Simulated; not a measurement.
# Zr3Ga, a composed functional: a self-consistent calculation at fixed positions

Program: an electronic-structure code (development build), plane waves with its own PAW datasets. The cell is a known structure type with other elements put in, then strained and with its atoms displaced. It was generated, and needn't be a real material.

## Input

Lengths are in Å, energies in eV and positions fractional. Keys for the starting density, mixing and convergence are left out.

```yaml
crystal:
  lattice:
    - [4.760247, -0.022437, -0.080115]
    - [-0.022437, 4.68488, -0.019223]
    - [-0.080115, -0.019223, 4.596041]
  atoms:
    - { symbol: Zr, position: [0.00721, 0.511568, 0.504517] }
    - { symbol: Zr, position: [0.479112, 0.97424, 0.475182] }
    - { symbol: Zr, position: [0.486635, 0.484269, 0.992144] }
    - { symbol: Ga, position: [0.002985, 0.013489, 0.014349] }
kpoints:
  mp_grid: { grid: [2, 2, 2], shift: [0, 0, 0] }
magnetization:
  spin_polarized: false
scf:
  occupations: { method: fermi_dirac }
hamiltonian:
  pseudopotentials: { kind: paw }
  xc:
    exchange: pbe
    correlation: pbe
    exx: [{ coeff: 0.234, omega: 0.546 }, { coeff: 0.05 }]
basis:
  ecutwfc: 420
```

## Result

The hybrid ran on the mesh above. Its free energy and density were then corrected to a 4×4×4 mesh, by adding the change that a PBE run showed between the two meshes.

- Free energy: -16341.2586 eV per cell, -4085.3146 eV per atom (its zero depends on the PAW datasets)
- Valence electrons: 49
- k-points at the start of the run: 8
- Spin: not polarised

Electrons near each atom are the smooth valence density's integral over a sphere (radii in Å: Zr 1.40, Ga 1.40). The spheres may overlap, only waves up to 11 Å⁻¹ are summed, and the values aren't ionic charges.

| Atom | Electrons |
|---|---|
| Zr 1 | 9.83 |
| Zr 2 | 9.84 |
| Zr 3 | 9.84 |
| Ga 4 | 11.81 |

Long-wave Fourier components of the smooth valence density, as its integral over the cell times exp(-iG·r), in electrons:

| h k l | d, Å | Re | Im |
|---|---|---|---|
| 1 0 0 | 4.758 | 2.36 | -2.54 |
| 0 1 0 | 4.685 | 2.21 | 0.27 |
| 0 0 1 | 4.594 | 2.40 | -1.67 |
| 1 0 -1 | 3.363 | 3.10 | 0.43 |
| 1 -1 0 | 3.354 | 3.10 | 0.59 |
| 1 1 0 | 3.322 | 3.30 | -0.91 |
| 0 1 -1 | 3.294 | 3.16 | -0.61 |
| 0 1 1 | 3.266 | 3.39 | -5.27 |
| 1 0 1 | 3.250 | 2.92 | 0.43 |
| 1 -1 -1 | 2.733 | 23.9 | 0.32 |
| 1 1 -1 | 2.731 | 24.0 | 0.82 |
| 1 -1 1 | 2.686 | 23.6 | 0.58 |
| 1 1 1 | 2.654 | 22.4 | 0.96 |
| 2 0 0 | 2.379 | 20.4 | 1.20 |

This state isn't known to be the ground state.
